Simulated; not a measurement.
# Te4Ru2Ga2N2, PBE +U: a self-consistent calculation at fixed positions

Program: an electronic-structure code (development build), plane waves with its own PAW datasets. The cell is a known structure type with other elements put in, then strained and with its atoms displaced. It was generated, and needn't be a real material.

## Input

Lengths are in Å, energies in eV and positions fractional. Keys for the starting density, mixing and convergence are left out.

```yaml
crystal:
  lattice:
    - [7.126964, 0.060904, -0.067357]
    - [0.035371, 4.080549, -0.053445]
    - [-3.043531, -0.137193, 8.514991]
  atoms:
    - { symbol: Te, position: [0.799221, 0.24342, 0.053651], spin: 0.0 }
    - { symbol: Te, position: [0.192468, 0.755408, 0.978514], spin: 0.0 }
    - { symbol: Te, position: [0.804316, 0.254208, 0.624541], spin: 0.0 }
    - { symbol: Te, position: [0.196905, 0.777033, 0.400931], spin: 0.0 }
    - { symbol: Ru, position: [0.352512, 0.246703, 0.694292], spin: 2.0 }
    - { symbol: Ru, position: [0.684769, 0.748071, 0.296476], spin: 2.0 }
    - { symbol: Ga, position: [0.468424, 0.248587, 0.238314], spin: 0.0 }
    - { symbol: Ga, position: [0.563004, 0.747083, 0.774982], spin: 0.0 }
    - { symbol: "N", position: [0.17943, 0.286801, 0.167121], spin: 0.0 }
    - { symbol: "N", position: [0.814939, 0.762529, 0.830302], spin: 0.0 }
kpoints:
  mp_grid: { grid: [3, 5, 2], shift: [0.0, 0.0, 0.0] }
magnetization:
  spin_polarized: true
  magnetic_field: -48.69
scf:
  occupations: { method: fermi_dirac }
hamiltonian:
  pseudopotentials: { kind: paw }
  xc: pbe
  hubbard:
    projectors: all-electron-ortho-atomic
    sites: [{ species: Ru, l: d, u_eff: 3.14 }]
basis:
  ecutwfc: 420
```

## Result

- Free energy: -47995.5480 eV per cell, -4799.5548 eV per atom (its zero depends on the PAW datasets)
- Energy extrapolated to zero smearing: -47995.4364 eV per cell
- Valence electrons: 132
- k-points at the start of the run: 16
- Spin: collinear
- Total spin moment of the cell: about -3.5 μB

Electrons near each atom are the smooth valence density's integral over a sphere (radii in Å: Te 1.40, Ru 1.40, Ga 1.40, N 1.02). The spheres may overlap, only waves up to 11 Å⁻¹ are summed, and the values aren't ionic charges. The spin moments are the program's own, from other spheres that don't overlap.

| Atom | Electrons | Spin moment, μB |
|---|---|---|
| Te 1 | 13.81 | 0.03 |
| Te 2 | 13.77 | 0.03 |
| Te 3 | 13.81 | 0.02 |
| Te 4 | 13.83 | 0.05 |
| Ru 5 | 14.75 | -1.63 |
| Ru 6 | 14.72 | -1.78 |
| Ga 7 | 12.20 | 0.01 |
| Ga 8 | 12.76 | 0.01 |
| N 9 | 4.50 | 0.10 |
| N 10 | 4.71 | 0.16 |

Long-wave Fourier components of the smooth valence density, as its integral over the cell times exp(-iG·r), in electrons:

| h k l | d, Å | Re | Im |
|---|---|---|---|
| 0 0 1 | 8.484 | 4.09 | -1.43 |
| 1 0 0 | 6.688 | -14.5 | 4.19 |
| 1 0 -1 | 6.444 | 7.46 | 3.76 |
| 1 0 1 | 4.545 | 3.22 | -0.25 |
| 1 0 -2 | 4.320 | 24.3 | -8.27 |
| 0 0 2 | 4.242 | -19.8 | -4.34 |
| 0 1 0 | 4.079 | 1.93 | -0.03 |
| 0 1 -1 | 3.714 | -4.84 | 1.27 |
| 0 1 1 | 3.639 | 2.95 | 0.70 |
| 2 0 -1 | 3.558 | 16.7 | -5.54 |
| 1 1 0 | 3.494 | 9.00 | 1.86 |
| 1 1 -1 | 3.489 | -2.49 | 2.07 |
| 1 -1 0 | 3.471 | -7.97 | -4.28 |
| 1 -1 -1 | 3.406 | 2.26 | 2.17 |

This state isn't known to be the ground state.
